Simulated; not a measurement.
# Yb2La6, PBE: a self-consistent calculation at fixed positions

Program: an electronic-structure code (development build), plane waves with its own PAW datasets. The cell is a known structure type with other elements put in, at an estimated volume. It was generated, and needn't be a real material.

## Input

Lengths are in Å, energies in eV and positions fractional. Keys for the starting density, mixing and convergence are left out.

```yaml
crystal:
  lattice:
    - [6.64955159, 0.0, 0.0]
    - [0.0, 6.64955159, 0.0]
    - [0.0, 0.0, 6.64955159]
  atoms:
    - { symbol: Yb, position: [0.0, 0.0, 0.0] }
    - { symbol: Yb, position: [0.5, 0.5, 0.5] }
    - { symbol: La, position: [0.25, 0.0, 0.5] }
    - { symbol: La, position: [0.5, 0.75, 0.0] }
    - { symbol: La, position: [0.75, 0.0, 0.5] }
    - { symbol: La, position: [0.5, 0.25, 0.0] }
    - { symbol: La, position: [0.0, 0.5, 0.75] }
    - { symbol: La, position: [0.0, 0.5, 0.25] }
kpoints:
  mp_grid: { grid: [3, 3, 3], shift: [0.0, 0.0, 0.0] }
magnetization:
  spin_polarized: false
scf:
  occupations: { method: gaussian, width: 0.0159 }
hamiltonian:
  pseudopotentials: { kind: paw }
  xc: pbe
basis:
  ecutwfc: 420
```

## Result

- Free energy: -65089.1957 eV per cell, -8136.1495 eV per atom (its zero depends on the PAW datasets)
- Energy extrapolated to zero smearing: -65089.1950 eV per cell
- Valence electrons: 114
- k-points at the start of the run: 4
- Spin: not polarised

Electrons near each atom are the smooth valence density's integral over a sphere (radii in Å: Yb 1.40, La 1.40). The spheres may overlap, only waves up to 11 Å⁻¹ are summed, and the values aren't ionic charges.

| Atom | Electrons |
|---|---|
| Yb 1 | 22.03 |
| Yb 2 | 22.03 |
| La 3 | 8.28 |
| La 4 | 8.28 |
| La 5 | 8.28 |
| La 6 | 8.28 |
| La 7 | 8.28 |
| La 8 | 8.28 |

Long-wave Fourier components of the smooth valence density, as its integral over the cell times exp(-iG·r), in electrons:

| h k l | d, Å | Re | Im |
|---|---|---|---|
| 0 1 1 | 4.702 | 26.0 | 0.00 |
| 0 1 -1 | 4.702 | 26.0 | 0.00 |
| 1 0 1 | 4.702 | 26.0 | 0.00 |
| 1 0 -1 | 4.702 | 26.0 | 0.00 |
| 1 1 0 | 4.702 | 26.0 | 0.00 |
| 1 -1 0 | 4.702 | 26.0 | 0.00 |
| 0 0 2 | 3.325 | 44.2 | 0.00 |
| 0 2 0 | 3.325 | 44.2 | 0.00 |
| 2 0 0 | 3.325 | 44.2 | 0.00 |
| 0 1 2 | 2.974 | 15.5 | 0.00 |
| 0 1 -2 | 2.974 | 15.5 | 0.00 |
| 0 2 1 | 2.974 | -15.5 | 0.00 |
| 0 2 -1 | 2.974 | -15.5 | 0.00 |
| 1 0 2 | 2.974 | -15.5 | 0.00 |

This state isn't known to be the ground state.
